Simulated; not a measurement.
# Pd4Ca2, PBE with spin-orbit coupling: a self-consistent calculation at fixed positions

Program: an electronic-structure code (development build), plane waves with its own PAW datasets. The cell is strained, with displaced atoms. It was generated, and needn't be a real material.

## Input

Lengths are in Å, energies in eV and positions fractional. Keys for the starting density, mixing and convergence are left out.

```yaml
crystal:
  lattice:
    - [-2.010988, 6.055596, 4.720033]
    - [4.072723, 0.009355, 0.009742]
    - [2.029697, 2.010095, -4.701127]
  atoms:
    - { symbol: Pd, position: [0.372339, 0.173247, 0.901506] }
    - { symbol: Pd, position: [0.885986, 0.224789, 0.385151] }
    - { symbol: Pd, position: [0.109481, 0.787777, 0.611914] }
    - { symbol: Pd, position: [0.633667, 0.755874, 0.125773] }
    - { symbol: Ca, position: [0.956355, 0.079298, 0.935129] }
    - { symbol: Ca, position: [0.465675, 0.932203, 0.479372] }
kpoints:
  mp_grid: { grid: [3, 5, 4], shift: [0.5, 0.5, 0.5] }
magnetization:
  noncollinear: true
  spin_orbit: true
scf:
  occupations: { method: fermi_dirac, width: 0.1226 }
hamiltonian:
  pseudopotentials: { kind: paw_fr }
  xc: pbe
basis:
  ecutwfc: 420
```

## Result

- Free energy: -31534.8663 eV per cell, -5255.8110 eV per atom (its zero depends on the PAW datasets)
- Energy extrapolated to zero smearing: -31534.7761 eV per cell
- Valence electrons: 92
- k-points at the start of the run: 30
- Spin: spinor wavefunctions, with every site's spin moment under 0.01 μB

Electrons near each atom are the smooth valence density's integral over a sphere (radii in Å: Pd 1.40, Ca 1.40). The spheres may overlap, only waves up to 11 Å⁻¹ are summed, and the values aren't ionic charges.

| Atom | Electrons |
|---|---|
| Pd 1 | 17.13 |
| Pd 2 | 17.20 |
| Pd 3 | 17.19 |
| Pd 4 | 17.13 |
| Ca 5 | 8.46 |
| Ca 6 | 8.39 |

Long-wave Fourier components of the smooth valence density, as its integral over the cell times exp(-iG·r), in electrons:

| h k l | d, Å | Re | Im |
|---|---|---|---|
| 1 0 0 | 7.427 | 2.63 | 1.29 |
| 0 0 1 | 4.944 | -0.45 | -0.15 |
| 1 0 -1 | 4.711 | -45.0 | -2.52 |
| 0 1 0 | 3.745 | 23.8 | 0.90 |
| 1 -1 -1 | 3.732 | 2.90 | 0.50 |
| 2 0 0 | 3.714 | 14.0 | 6.32 |
| 1 0 1 | 3.701 | 5.73 | 6.33 |
| 0 1 1 | 3.572 | 1.60 | -0.37 |
| 1 -1 0 | 3.565 | -0.77 | 1.78 |
| 2 0 -1 | 3.420 | -4.32 | -0.65 |
| 1 1 0 | 3.159 | -0.96 | -9.57 |
| 2 -1 -1 | 3.139 | -4.57 | 7.50 |
| 1 1 1 | 2.872 | -35.0 | 2.61 |
| 2 -1 0 | 2.859 | -33.9 | 9.02 |

This state isn't known to be the ground state.
